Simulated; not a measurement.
# Pb2As2O6, B3LYP: a self-consistent calculation at fixed positions

Program: an electronic-structure code (development build), plane waves with its own PAW datasets. The cell is a known structure type with other elements put in, at an estimated volume. It was generated, and needn't be a real material.

## Input

Lengths are in Å, energies in eV and positions fractional. Keys for the starting density, mixing and convergence are left out.

```yaml
crystal:
  lattice:
    - [4.49316, 0.0, 0.0]
    - [0.0, 5.318983, 0.0]
    - [-1.786522, 0.0, 6.133268]
  atoms:
    - { symbol: Pb, position: [0.6458, 0.25, 0.2806] }
    - { symbol: Pb, position: [0.3542, 0.75, 0.7194] }
    - { symbol: As, position: [0.0857, 0.75, 0.1756] }
    - { symbol: As, position: [0.9143, 0.25, 0.8244] }
    - { symbol: O, position: [0.7408, 0.75, 0.1409] }
    - { symbol: O, position: [0.2592, 0.25, 0.8591] }
    - { symbol: O, position: [0.1996, 0.527, 0.3269] }
    - { symbol: O, position: [0.8004, 0.027, 0.6731] }
    - { symbol: O, position: [0.8004, 0.473, 0.6731] }
    - { symbol: O, position: [0.1996, 0.973, 0.3269] }
kpoints:
  mp_grid: { grid: [3, 2, 2], shift: [0, 0, 0] }
magnetization:
  spin_polarized: false
scf:
  occupations: { method: cold, width: 0.0453 }
hamiltonian:
  pseudopotentials: { kind: paw }
  xc: b3lyp
basis:
  ecutwfc: 420
```

## Result

The hybrid ran on the mesh above. Its free energy and density were then corrected to a 4×4×3 mesh, by adding the change that a BLYP run showed between the two meshes.

- Free energy: -36979.9418 eV per cell, -3697.9942 eV per atom (its zero depends on the PAW datasets)
- Valence electrons: 94
- k-points at the start of the run: 8
- Spin: not polarised

Electrons near each atom are the smooth valence density's integral over a sphere (radii in Å: Pb 1.40, As 1.40, O 0.95). The spheres may overlap, only waves up to 11 Å⁻¹ are summed, and the values aren't ionic charges.

| Atom | Electrons |
|---|---|
| Pb 1 | 11.71 |
| Pb 2 | 11.71 |
| As 3 | 18.44 |
| As 4 | 18.44 |
| O 5 | 6.05 |
| O 6 | 6.05 |
| O 7 | 6.02 |
| O 8 | 6.02 |
| O 9 | 6.02 |
| O 10 | 6.02 |

Long-wave Fourier components of the smooth valence density, as its integral over the cell times exp(-iG·r), in electrons:

| h k l | d, Å | Re | Im |
|---|---|---|---|
| 0 0 1 | 6.133 | 4.11 | 0.00 |
| 1 0 0 | 4.314 | 14.3 | 0.00 |
| 1 0 -1 | 4.111 | 13.0 | 0.00 |
| 0 1 1 | 4.018 | 13.1 | 0.00 |
| 0 1 -1 | 4.018 | -13.1 | 0.00 |
| 1 1 0 | 3.350 | 17.3 | 0.00 |
| 1 -1 0 | 3.350 | -17.3 | 0.00 |
| 1 1 -1 | 3.253 | -30.8 | 0.00 |
| 1 -1 -1 | 3.253 | 30.8 | 0.00 |
| 1 0 1 | 3.139 | 0.95 | 0.00 |
| 0 0 2 | 3.067 | -38.2 | 0.00 |
| 1 0 -2 | 2.914 | -15.3 | 0.00 |
| 1 1 1 | 2.704 | 18.1 | 0.00 |
| 1 -1 1 | 2.704 | -18.1 | 0.00 |

This state isn't known to be the ground state.
